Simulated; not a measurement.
# Ni2Sb2S4Br2, PBE: a self-consistent calculation at fixed positions

Program: an electronic-structure code (development build), plane waves with its own PAW datasets. The cell is disordered. It was generated, and needn't be a real material.

## Input

Lengths are in Å, energies in eV and positions fractional. Keys for the starting density, mixing and convergence are left out.

```yaml
crystal:
  lattice:
    - [6.893883, -1.594993, -0.134895]
    - [0.341054, 6.235207, 0.088814]
    - [1.220241, -0.529432, 5.327024]
  atoms:
    - { symbol: Ni, position: [0.615366, 0.841578, 0.867368] }
    - { symbol: Sb, position: [0.028897, 0.822962, 0.53848] }
    - { symbol: Sb, position: [0.104985, 0.333638, 0.462818] }
    - { symbol: S, position: [0.390802, 0.437033, 0.779343] }
    - { symbol: S, position: [0.843208, 0.028448, 0.211501] }
    - { symbol: Br, position: [0.2375, 0.999807, 0.019095] }
    - { symbol: Br, position: [0.591483, 0.279941, 0.091089] }
    - { symbol: S, position: [0.468796, 0.650438, 0.349587] }
    - { symbol: S, position: [0.46378, 0.059534, 0.536706] }
    - { symbol: Ni, position: [0.937992, 0.612496, 0.046587] }
kpoints:
  mp_grid: { grid: [3, 3, 4], shift: [0.0, 0.5, 0.0] }
magnetization:
  spin_polarized: false
scf:
  occupations: { method: fermi_dirac }
  lower_state_search: "off"
hamiltonian:
  pseudopotentials: { kind: paw }
  xc: pbe
basis:
  ecutwfc: 420
```

## Result

- Free energy: -33815.6620 eV per cell, -3381.5662 eV per atom (its zero depends on the PAW datasets)
- Energy extrapolated to zero smearing: -33815.4947 eV per cell
- Valence electrons: 104
- k-points at the start of the run: 19
- Spin: not polarised

Electrons near each atom are the smooth valence density's integral over a sphere (radii in Å: Ni 1.38, Sb 1.40, S 1.32, Br 1.40). The spheres may overlap, only waves up to 11 Å⁻¹ are summed, and the values aren't ionic charges.

| Atom | Electrons |
|---|---|
| Ni 1 | 16.94 |
| Sb 2 | 12.86 |
| Sb 3 | 12.80 |
| S 4 | 4.98 |
| S 5 | 5.03 |
| Br 6 | 5.98 |
| Br 7 | 5.98 |
| S 8 | 4.96 |
| S 9 | 4.97 |
| Ni 10 | 16.94 |

Long-wave Fourier components of the smooth valence density, as its integral over the cell times exp(-iG·r), in electrons:

| h k l | d, Å | Re | Im |
|---|---|---|---|
| 1 0 0 | 6.814 | 10.8 | 3.41 |
| 0 1 0 | 6.149 | 2.19 | 19.1 |
| 0 0 1 | 5.353 | 7.10 | 1.37 |
| 1 -1 0 | 4.981 | 2.62 | -0.90 |
| 1 0 1 | 4.722 | -11.3 | 7.64 |
| 1 1 0 | 4.238 | -26.1 | 8.40 |
| 0 1 -1 | 4.107 | 6.56 | 6.01 |
| 1 -1 1 | 4.030 | -14.4 | -4.46 |
| 0 1 1 | 3.971 | -12.9 | 20.7 |
| 1 0 -1 | 3.834 | -8.03 | 32.0 |
| 1 1 1 | 3.513 | -14.5 | -9.35 |
| 2 0 0 | 3.407 | 26.3 | -12.3 |
| 1 -1 -1 | 3.355 | 0.39 | -12.5 |
| 2 -1 0 | 3.207 | -6.73 | -24.8 |

This state isn't known to be the ground state.
